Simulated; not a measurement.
# O8Al4Ca2, PBE: a self-consistent calculation at fixed positions

Program: an electronic-structure code (development build), plane waves with its own PAW datasets. The cell matches entry 1528679 of the Crystallography Open Database, at 0.986 times its volume per atom.

## Input

Lengths are in Å, energies in eV and positions fractional. Keys for the starting density, mixing and convergence are left out.

```yaml
crystal:
  lattice:
    - [5.529824, 0.0, 0.0]
    - [0.0, 3.744973, 0.0]
    - [-1.383292, 0.0, 6.885178]
  atoms:
    - { symbol: O, position: [0.6377, 0.25, 0.0746] }
    - { symbol: O, position: [0.3623, 0.75, 0.9254] }
    - { symbol: O, position: [0.1361, 0.25, 0.0713] }
    - { symbol: O, position: [0.8639, 0.75, 0.9287] }
    - { symbol: Al, position: [0.3434, 0.25, 0.8882] }
    - { symbol: Al, position: [0.6566, 0.75, 0.1118] }
    - { symbol: Ca, position: [0.7309, 0.25, 0.4273] }
    - { symbol: Ca, position: [0.2691, 0.75, 0.5727] }
    - { symbol: O, position: [0.5472, 0.25, 0.6968] }
    - { symbol: O, position: [0.4528, 0.75, 0.3032] }
    - { symbol: O, position: [0.0612, 0.25, 0.6934] }
    - { symbol: O, position: [0.9388, 0.75, 0.3066] }
    - { symbol: Al, position: [0.8454, 0.25, 0.871] }
    - { symbol: Al, position: [0.1546, 0.75, 0.129] }
kpoints:
  mp_grid: { grid: [4, 5, 3], shift: [0.0, 0.0, 0.0] }
magnetization:
  spin_polarized: false
scf:
  occupations: { method: fermi_dirac }
  lower_state_search: "off"
hamiltonian:
  pseudopotentials: { kind: paw }
  xc: pbe
basis:
  ecutwfc: 420
```

## Result

- Free energy: -10345.5002 eV per cell, -738.9643 eV per atom (its zero depends on the PAW datasets)
- Energy extrapolated to zero smearing: -10345.5002 eV per cell
- Valence electrons: 80
- k-points at the start of the run: 21
- Spin: not polarised

Electrons near each atom are the smooth valence density's integral over a sphere (radii in Å: O 0.95, Al 1.40, Ca 1.40). The spheres may overlap, only waves up to 11 Å⁻¹ are summed, and the values aren't ionic charges.

| Atom | Electrons |
|---|---|
| O 1 | 5.94 |
| O 2 | 5.94 |
| O 3 | 5.92 |
| O 4 | 5.92 |
| Al 5 | 4.27 |
| Al 6 | 4.27 |
| Ca 7 | 8.65 |
| Ca 8 | 8.65 |
| O 9 | 5.81 |
| O 10 | 5.81 |
| O 11 | 5.82 |
| O 12 | 5.82 |
| Al 13 | 3.91 |
| Al 14 | 3.91 |

Long-wave Fourier components of the smooth valence density, as the integral over the cell of the density times exp(-iG·r), in electrons:

| h k l | d, Å | Re | Im |
|---|---|---|---|
| 0 0 1 | 6.885 | 3.52 | 0.00 |
| 1 0 0 | 5.421 | -2.11 | 0.00 |
| 1 0 -1 | 4.737 | -5.88 | 0.00 |
| 1 0 1 | 3.902 | 8.30 | 0.00 |
| 0 0 2 | 3.443 | 4.47 | 0.00 |
| 0 1 1 | 3.290 | 6.09 | 0.00 |
| 0 1 -1 | 3.290 | -6.09 | 0.00 |
| 1 0 -2 | 3.206 | 9.53 | 0.00 |
| 1 1 0 | 3.081 | 10.8 | 0.00 |
| 1 -1 0 | 3.081 | -10.8 | 0.00 |
| 1 1 -1 | 2.938 | -10.2 | 0.00 |
| 1 -1 -1 | 2.938 | 10.2 | 0.00 |
| 2 0 -1 | 2.711 | 1.06 | 0.00 |
| 2 0 0 | 2.711 | 0.29 | 0.00 |

This state isn't known to be the ground state.
